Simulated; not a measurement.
# F6CrCs2, a composed functional +U: a self-consistent calculation at fixed positions

Program: an electronic-structure code (development build), plane waves with its own PAW datasets. The cell is a slab in vacuum. It was generated, and needn't be a real material.

## Input

Lengths are in Å, energies in eV and positions fractional. Keys for the starting density, mixing and convergence are left out.

```yaml
crystal:
  lattice:
    - [6.373533, 0.0, 0.0]
    - [-3.166185, 5.505901, 0.0]
    - [0.0, 0.0, 14.897856]
  atoms:
    - { symbol: F, position: [0.902608, 0.711408, 0.106246] }
    - { symbol: F, position: [0.524979, 0.544769, 0.318681] }
    - { symbol: F, position: [0.509732, 0.918357, 0.306752] }
    - { symbol: F, position: [0.885936, 0.105036, 0.112197] }
    - { symbol: F, position: [0.273837, 0.116174, 0.100112] }
    - { symbol: F, position: [0.085468, 0.48737, 0.326801] }
    - { symbol: Cr, position: [0.046993, 0.004226, 0.033168], spin: 3.0 }
    - { symbol: Cs, position: [0.363738, 0.627895, 0.12275] }
    - { symbol: Cs, position: [0.022439, 0.008234, 0.290188] }
kpoints:
  mp_grid: { grid: [3, 3, 1], shift: [0.0, 0.0, 0.0] }
magnetization:
  spin_polarized: true
scf:
  occupations: { method: fermi_dirac }
hamiltonian:
  pseudopotentials: { kind: paw }
  xc: { exchange: { b88: 0.55, slater: 0.45 }, correlation: lda }
  hubbard:
    projectors: all-electron-ortho-atomic
    sites: [{ species: Cr, l: d, u_eff: 2.58 }]
basis:
  ecutwfc: 420
```

## Result

- Free energy: -19500.4582 eV per cell, -2166.7176 eV per atom (its zero depends on the PAW datasets)
- Energy extrapolated to zero smearing: -19500.3663 eV per cell
- Valence electrons: 74
- k-points at the start of the run: 5
- Spin: collinear
- Total spin moment of the cell: about 2.0 μB

Electrons near each atom are the smooth valence density's integral over a sphere (radii in Å: F 0.96, Cr 1.40, Cs 1.40). The spheres may overlap, only waves up to 11 Å⁻¹ are summed, and the values aren't ionic charges. The spin moments are the program's own, from other spheres that don't overlap.

| Atom | Electrons | Spin moment, μB |
|---|---|---|
| F 1 | 6.66 | 0.00 |
| F 2 | 6.44 | -0.55 |
| F 3 | 6.45 | -0.52 |
| F 4 | 6.69 | 0.00 |
| F 5 | 6.84 | 0.03 |
| F 6 | 6.45 | -0.52 |
| Cr 7 | 14.54 | 2.26 |
| Cs 8 | 6.67 | 0.00 |
| Cs 9 | 6.69 | 0.00 |

Eigenvalues of the Hubbard occupation matrices (spin up; spin down):

- Cr 7 3d: 0.25 0.71 0.95 0.98 0.99; 0.06 0.09 0.10 0.12 0.18

Long-wave Fourier components of the smooth valence density, as its integral over the cell times exp(-iG·r), in electrons:

| h k l | d, Å | Re | Im |
|---|---|---|---|
| 0 0 1 | 14.898 | 24.8 | -49.2 |
| 0 0 2 | 7.449 | -3.36 | -13.6 |
| 1 0 0 | 5.525 | 15.5 | -9.20 |
| 1 -1 0 | 5.507 | 19.8 | 5.47 |
| 0 1 0 | 5.506 | 15.0 | 6.31 |
| 1 0 1 | 5.180 | 11.4 | -8.56 |
| 1 0 -1 | 5.180 | 21.2 | 0.10 |
| 1 -1 1 | 5.166 | 24.1 | -14.4 |
| 1 -1 -1 | 5.166 | 9.05 | 1.70 |
| 0 1 1 | 5.165 | 22.9 | -4.84 |
| 0 1 -1 | 5.165 | 11.7 | 3.96 |
| 0 0 3 | 4.966 | 19.7 | -19.1 |
| 1 0 2 | 4.438 | 11.1 | -13.7 |
| 1 0 -2 | 4.438 | 13.9 | 9.88 |

This state isn't known to be the ground state.
